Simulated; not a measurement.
# Rb2PtCl6, a composed functional: a self-consistent calculation at fixed positions

Program: an electronic-structure code (development build), plane waves with its own PAW datasets. The cell is a slab in vacuum. It was generated, and needn't be a real material.

## Input

Lengths are in Å, energies in eV and positions fractional. Keys for the starting density, mixing and convergence are left out.

```yaml
crystal:
  lattice:
    - [7.181995, 0.0, 0.0]
    - [-3.717652, 6.086619, 0.0]
    - [0.0, 0.0, 16.19045]
  atoms:
    - { symbol: Rb, position: [0.468533, 0.510604, 0.253497] }
    - { symbol: Rb, position: [0.836143, 0.200605, 0.091676] }
    - { symbol: Pt, position: [0.160591, 0.823309, 0.175467] }
    - { symbol: Cl, position: [0.01045, 0.011385, 0.259192] }
    - { symbol: Cl, position: [0.453591, 0.963923, 0.259847] }
    - { symbol: Cl, position: [0.312076, 0.650041, 0.092585] }
    - { symbol: Cl, position: [0.820085, 0.658002, 0.092221] }
    - { symbol: Cl, position: [0.324367, 0.157263, 0.104921] }
    - { symbol: Cl, position: [0.95168, 0.475117, 0.27706] }
kpoints:
  mp_grid: { grid: [3, 3, 1], shift: [0.0, 0.5, 0.0] }
magnetization:
  spin_polarized: false
scf:
  occupations: { method: fermi_dirac }
  lower_state_search: "off"
hamiltonian:
  pseudopotentials: { kind: paw }
  xc: { exchange: { rpbe: 0.29, b88: 0.71 }, correlation: pbe }
basis:
  ecutwfc: 420
```

## Result

- Free energy: -25622.0928 eV per cell, -2846.8992 eV per atom (its zero depends on the PAW datasets)
- Energy extrapolated to zero smearing: -25622.0918 eV per cell
- Valence electrons: 78
- k-points at the start of the run: 5
- Spin: not polarised

Electrons near each atom are the smooth valence density's integral over a sphere (radii in Å: Rb 1.40, Pt 1.40, Cl 1.28). The spheres may overlap, only waves up to 11 Å⁻¹ are summed, and the values aren't ionic charges.

| Atom | Electrons |
|---|---|
| Rb 1 | 7.46 |
| Rb 2 | 7.45 |
| Pt 3 | 16.84 |
| Cl 4 | 6.13 |
| Cl 5 | 6.27 |
| Cl 6 | 6.18 |
| Cl 7 | 6.18 |
| Cl 8 | 6.21 |
| Cl 9 | 6.10 |

Long-wave Fourier components of the smooth valence density, as its integral over the cell times exp(-iG·r), in electrons:

| h k l | d, Å | Re | Im |
|---|---|---|---|
| 0 0 1 | 16.190 | 29.9 | -61.3 |
| 0 0 2 | 8.095 | -26.6 | -34.4 |
| 1 -1 0 | 6.242 | -8.96 | -12.7 |
| 1 0 0 | 6.129 | 8.65 | -14.3 |
| 0 1 0 | 6.087 | 4.35 | 12.6 |
| 1 -1 1 | 5.824 | -15.6 | 1.42 |
| 1 -1 -1 | 5.824 | 7.12 | -12.4 |
| 1 0 1 | 5.732 | -9.26 | -12.0 |
| 1 0 -1 | 5.732 | 17.2 | 1.56 |
| 0 1 1 | 5.697 | 13.6 | 0.59 |
| 0 1 -1 | 5.697 | -9.13 | 9.42 |
| 0 0 3 | 5.397 | -14.8 | 2.29 |
| 1 -1 2 | 4.943 | -7.49 | 13.1 |
| 1 -1 -2 | 4.943 | 12.1 | 1.68 |

This state isn't known to be the ground state.
